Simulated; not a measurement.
# AlMg3B, r2SCAN: a self-consistent calculation at fixed positions

Program: an electronic-structure code (development build), plane waves with its own PAW datasets. The cell is a crystal's, with a point defect. It was generated, and needn't be a real material.

## Input

Lengths are in Å, energies in eV and positions fractional. Keys for the starting density, mixing and convergence are left out.

```yaml
crystal:
  lattice:
    - [-0.109224, 4.604808, 0.04344]
    - [4.356438, -0.109224, -0.078737]
    - [2.199892, 2.205704, -4.471479]
  atoms:
    - { symbol: Al, position: [0.002402, 0.000723, 0.003569] }
    - { symbol: Mg, position: [0.505099, 0.508443, 0.999486] }
    - { symbol: Mg, position: [0.246894, 0.743758, 0.508928] }
    - { symbol: Mg, position: [0.74529, 0.252297, 0.497982] }
    - { symbol: B, position: [0.480848, 0.999197, 0.008704] }
kpoints:
  mp_grid: { grid: [5, 5, 4], shift: [0.0, 0.5, 0.0] }
magnetization:
  spin_polarized: false
scf:
  occupations: { method: cold, width: 0.1198 }
  lower_state_search: "off"
hamiltonian:
  pseudopotentials: { kind: paw }
  xc: r2scan
basis:
  ecutwfc: 500
```

## Result

- Free energy: -6474.5381 eV per cell, -1294.9076 eV per atom (its zero depends on the PAW datasets)
- Energy extrapolated to zero smearing: -6474.5369 eV per cell
- Valence electrons: 36
- k-points at the start of the run: 51
- Spin: not polarised

Electrons near each atom are the smooth valence density's integral over a sphere (radii in Å: Al 1.40, Mg 1.40, B 1.15). The spheres may overlap, only waves up to 11 Å⁻¹ are summed, and the values aren't ionic charges.

| Atom | Electrons |
|---|---|
| Al 1 | 1.99 |
| Mg 2 | 9.20 |
| Mg 3 | 9.01 |
| Mg 4 | 8.99 |
| B 5 | 2.80 |

Long-wave Fourier components of the smooth valence density, as its integral over the cell times exp(-iG·r), in electrons:

| h k l | d, Å | Re | Im |
|---|---|---|---|
| 0 0 1 | 4.451 | -4.53 | 0.23 |
| 1 0 0 | 4.116 | -9.00 | -0.02 |
| 1 0 1 | 4.058 | -8.26 | 0.05 |
| 0 1 1 | 3.963 | -4.85 | 0.26 |
| 0 1 0 | 3.857 | -5.18 | 0.43 |
| 1 -1 0 | 3.240 | -8.35 | -0.24 |
| 1 1 1 | 3.087 | -8.21 | -0.95 |
| 1 -1 -1 | 2.668 | 19.1 | 0.36 |
| 1 -1 1 | 2.573 | 18.7 | -0.05 |
| 1 1 2 | 2.552 | 18.7 | -0.64 |
| 1 1 0 | 2.522 | 18.6 | -0.22 |
| 1 0 -1 | 2.514 | -7.75 | 0.02 |
| 0 1 2 | 2.492 | -4.99 | 0.19 |
| 1 0 2 | 2.474 | -8.27 | 0.15 |

This state isn't known to be the ground state.
